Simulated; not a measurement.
# TiBr6Cs2, PBE: a self-consistent calculation at fixed positions

Program: an electronic-structure code (development build), plane waves with its own PAW datasets. The cell is a known structure type with other elements put in, then strained and with its atoms displaced. It was generated, and needn't be a real material.

## Input

Lengths are in Å, energies in eV and positions fractional. Keys for the starting density, mixing and convergence are left out.

```yaml
crystal:
  lattice:
    - [0.15909, 5.14221, 5.09975]
    - [5.362231, -0.100908, 5.359748]
    - [5.295456, 5.335434, -0.034133]
  atoms:
    - { symbol: Ti, position: [0.034328, 0.994463, 0.977878] }
    - { symbol: Br, position: [0.800041, 0.239923, 0.225274] }
    - { symbol: Br, position: [0.226643, 0.77712, 0.245762] }
    - { symbol: Br, position: [0.2488, 0.768792, 0.796972] }
    - { symbol: Br, position: [0.707614, 0.262475, 0.795501] }
    - { symbol: Br, position: [0.276529, 0.270137, 0.723895] }
    - { symbol: Br, position: [0.730049, 0.79859, 0.215453] }
    - { symbol: Cs, position: [0.225066, 0.269252, 0.260557] }
    - { symbol: Cs, position: [0.71165, 0.774548, 0.761622] }
kpoints:
  mp_grid: { grid: [3, 3, 3], shift: [0.5, 0.0, 0.0] }
magnetization:
  spin_polarized: false
scf:
  occupations: { method: methfessel_paxton, width: 0.0148 }
  lower_state_search: "off"
hamiltonian:
  pseudopotentials: { kind: paw }
  xc: pbe
basis:
  ecutwfc: 420
```

## Result

- Free energy: -30552.5235 eV per cell, -3394.7248 eV per atom (its zero depends on the PAW datasets)
- Energy extrapolated to zero smearing: -30552.5235 eV per cell
- Valence electrons: 72
- k-points at the start of the run: 14
- Spin: not polarised

Electrons near each atom are the smooth valence density's integral over a sphere (radii in Å: Ti 1.40, Br 1.40, Cs 1.40). The spheres may overlap, only waves up to 11 Å⁻¹ are summed, and the values aren't ionic charges.

| Atom | Electrons |
|---|---|
| Ti 1 | 11.03 |
| Br 2 | 6.11 |
| Br 3 | 6.11 |
| Br 4 | 6.28 |
| Br 5 | 6.07 |
| Br 6 | 6.05 |
| Br 7 | 6.08 |
| Cs 8 | 6.70 |
| Cs 9 | 6.71 |

Long-wave Fourier components of the smooth valence density, as its integral over the cell times exp(-iG·r), in electrons:

| h k l | d, Å | Re | Im |
|---|---|---|---|
| 0 1 0 | 6.238 | 13.1 | -0.22 |
| 0 0 1 | 6.132 | 14.8 | 0.93 |
| 1 1 1 | 6.082 | 11.8 | -0.96 |
| 1 0 0 | 5.839 | 8.81 | -2.40 |
| 1 0 1 | 5.282 | 7.80 | -3.70 |
| 0 1 1 | 5.245 | 8.66 | 2.23 |
| 1 1 0 | 5.237 | 8.04 | -1.05 |
| 0 1 -1 | 3.829 | 9.76 | 2.07 |
| 1 2 1 | 3.790 | 9.59 | 1.57 |
| 1 1 2 | 3.758 | 10.0 | 4.99 |
| 1 -1 0 | 3.686 | 8.44 | 0.56 |
| 1 0 -1 | 3.627 | 8.11 | 4.00 |
| 2 1 1 | 3.618 | 7.81 | -4.27 |
| 1 2 0 | 3.245 | 8.50 | -1.02 |

This state isn't known to be the ground state.
